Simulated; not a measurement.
# NaLi5Sn5Mg2, r2SCAN: a self-consistent calculation at fixed positions

Program: an electronic-structure code (development build), plane waves with its own PAW datasets. The cell is a stack of two films. It was generated, and needn't be a real material.

## Input

Lengths are in Å, energies in eV and positions fractional. Keys for the starting density, mixing and convergence are left out.

```yaml
crystal:
  lattice:
    - [4.672462, 0.000231, 0.01161]
    - [-2.336431, -4.04141, -0.003971]
    - [0.036006, -0.006567, 14.616878]
  atoms:
    - { symbol: Na, position: [0.771099, 0.433137, 0.557991] }
    - { symbol: Li, position: [0.411404, 0.708846, 0.026817] }
    - { symbol: Li, position: [0.040001, 0.046631, 0.077064] }
    - { symbol: Sn, position: [0.380842, 0.701671, 0.421462] }
    - { symbol: Sn, position: [0.409436, 0.737618, 0.227115] }
    - { symbol: Li, position: [0.410599, 0.755446, 0.588615] }
    - { symbol: Sn, position: [0.031183, 0.057324, 0.667945] }
    - { symbol: Li, position: [0.070418, 0.069783, 0.329654] }
    - { symbol: Sn, position: [0.725191, 0.417571, 0.140156] }
    - { symbol: Li, position: [0.08649, 0.047515, 0.498792] }
    - { symbol: Sn, position: [0.617458, 0.84567, 0.864049] }
    - { symbol: Mg, position: [0.969217, 0.531755, 0.928178] }
    - { symbol: Mg, position: [0.325562, 0.179328, 0.795557] }
kpoints:
  mp_grid: { grid: [5, 5, 2], shift: [0.0, 0.0, 0.5] }
magnetization:
  spin_polarized: false
scf:
  occupations: { method: fermi_dirac }
  lower_state_search: "off"
hamiltonian:
  pseudopotentials: { kind: paw }
  xc: r2scan
basis:
  ecutwfc: 500
```

## Result

- Free energy: -36559.5082 eV per cell, -2812.2699 eV per atom (its zero depends on the PAW datasets)
- Energy extrapolated to zero smearing: -36559.4320 eV per cell
- Valence electrons: 114
- k-points at the start of the run: 25
- Spin: not polarised

Electrons near each atom are the smooth valence density's integral over a sphere (radii in Å: Na 1.40, Li 1.40, Sn 1.40, Mg 1.40). The spheres may overlap, only waves up to 11 Å⁻¹ are summed, and the values aren't ionic charges.

| Atom | Electrons |
|---|---|
| Na 1 | 8.42 |
| Li 2 | 2.85 |
| Li 3 | 2.64 |
| Sn 4 | 12.33 |
| Sn 5 | 12.27 |
| Li 6 | 2.87 |
| Sn 7 | 12.49 |
| Li 8 | 2.55 |
| Sn 9 | 12.30 |
| Li 10 | 2.91 |
| Sn 11 | 12.45 |
| Mg 12 | 8.97 |
| Mg 13 | 9.28 |

Long-wave Fourier components of the smooth valence density, as its integral over the cell times exp(-iG·r), in electrons:

| h k l | d, Å | Re | Im |
|---|---|---|---|
| 0 0 1 | 14.617 | 2.79 | 5.67 |
| 0 0 2 | 7.308 | -4.99 | -0.22 |
| 0 0 3 | 4.872 | -19.1 | 8.01 |
| 1 -1 0 | 4.045 | -3.21 | 8.06 |
| 1 0 0 | 4.045 | -7.68 | -0.56 |
| 0 1 0 | 4.041 | -2.92 | 13.0 |
| 1 0 1 | 3.903 | -2.96 | 23.2 |
| 1 -1 1 | 3.903 | 0.25 | 11.2 |
| 0 1 1 | 3.896 | 7.21 | 16.2 |
| 1 -1 -1 | 3.895 | -11.3 | -20.1 |
| 0 1 -1 | 3.894 | -18.0 | -16.2 |
| 1 0 -1 | 3.894 | -0.28 | -2.49 |
| 0 0 4 | 3.654 | -15.3 | 10.2 |
| 1 0 2 | 3.546 | 19.3 | -2.25 |

This state isn't known to be the ground state.
